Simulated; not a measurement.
# BiNi, PBE +U with spin-orbit coupling: a self-consistent calculation at fixed positions

Program: an electronic-structure code (development build), plane waves with its own PAW datasets. The cell is a known structure type with other elements put in, then strained and with its atoms displaced. It was generated, and needn't be a real material.

## Input

Lengths are in Å, energies in eV and positions fractional. Keys for the starting density, mixing and convergence are left out.

```yaml
crystal:
  lattice:
    - [3.798762, 0.019808, -0.023077]
    - [0.019808, 3.815282, 0.001419]
    - [-0.023077, 0.001419, 3.853191]
  atoms:
    - { symbol: Bi, position: [0.527711, 0.517263, 0.489502] }
    - { symbol: Ni, position: [0.971923, 0.977339, 0.001725], spin: 2, spin_axis: [-0.00599, 0.00037, 0.99998] }
kpoints:
  mp_grid: { grid: [5, 5, 5], shift: [0.5, 0.5, 0.5] }
magnetization:
  noncollinear: true
  spin_orbit: true
scf:
  occupations: { method: fermi_dirac }
hamiltonian:
  pseudopotentials: { kind: paw_fr }
  xc: pbe
  hubbard:
    projectors: all-electron-ortho-atomic
    sites: [{ species: Ni, l: d, u_eff: 3.2 }]
basis:
  ecutwfc: 420
```

## Result

- Free energy: -18275.8913 eV per cell, -9137.9457 eV per atom (its zero depends on the PAW datasets)
- Energy extrapolated to zero smearing: -18275.8702 eV per cell
- Valence electrons: 33
- k-points at the start of the run: 125
- Spin: spinor wavefunctions, with every site's spin moment under 0.01 μB

Electrons near each atom are the smooth valence density's integral over a sphere (radii in Å: Bi 1.40, Ni 1.38). The spheres may overlap, only waves up to 11 Å⁻¹ are summed, and the values aren't ionic charges.

| Atom | Electrons |
|---|---|
| Bi 1 | 12.73 |
| Ni 2 | 16.95 |

Eigenvalues of the Hubbard occupation matrices (spin and orbital together):

- Ni 2 3d: 0.05 0.96 0.96 0.97 0.97 0.97 0.98 0.98 0.99 0.99

Long-wave Fourier components of the smooth valence density, as its integral over the cell times exp(-iG·r), in electrons:

| h k l | d, Å | Re | Im |
|---|---|---|---|
| 0 0 1 | 3.853 | 5.14 | -0.82 |
| 0 1 0 | 3.815 | 5.04 | 3.20 |
| 1 0 0 | 3.798 | 5.07 | 4.33 |
| 1 0 -1 | 2.721 | 19.5 | 0.76 |
| 0 1 1 | 2.712 | 19.8 | 1.40 |
| 0 1 -1 | 2.710 | 19.6 | 0.77 |
| 1 1 0 | 2.706 | 18.9 | 2.12 |
| 1 0 1 | 2.689 | 19.5 | 1.38 |
| 1 -1 0 | 2.678 | 19.7 | -0.01 |
| 1 1 -1 | 2.223 | 5.81 | 5.49 |
| 1 -1 -1 | 2.208 | 6.21 | 1.20 |
| 1 1 1 | 2.206 | 5.70 | 4.55 |
| 1 -1 1 | 2.190 | 6.12 | 0.26 |
| 0 0 2 | 1.927 | 14.3 | 0.31 |

This state isn't known to be the ground state.
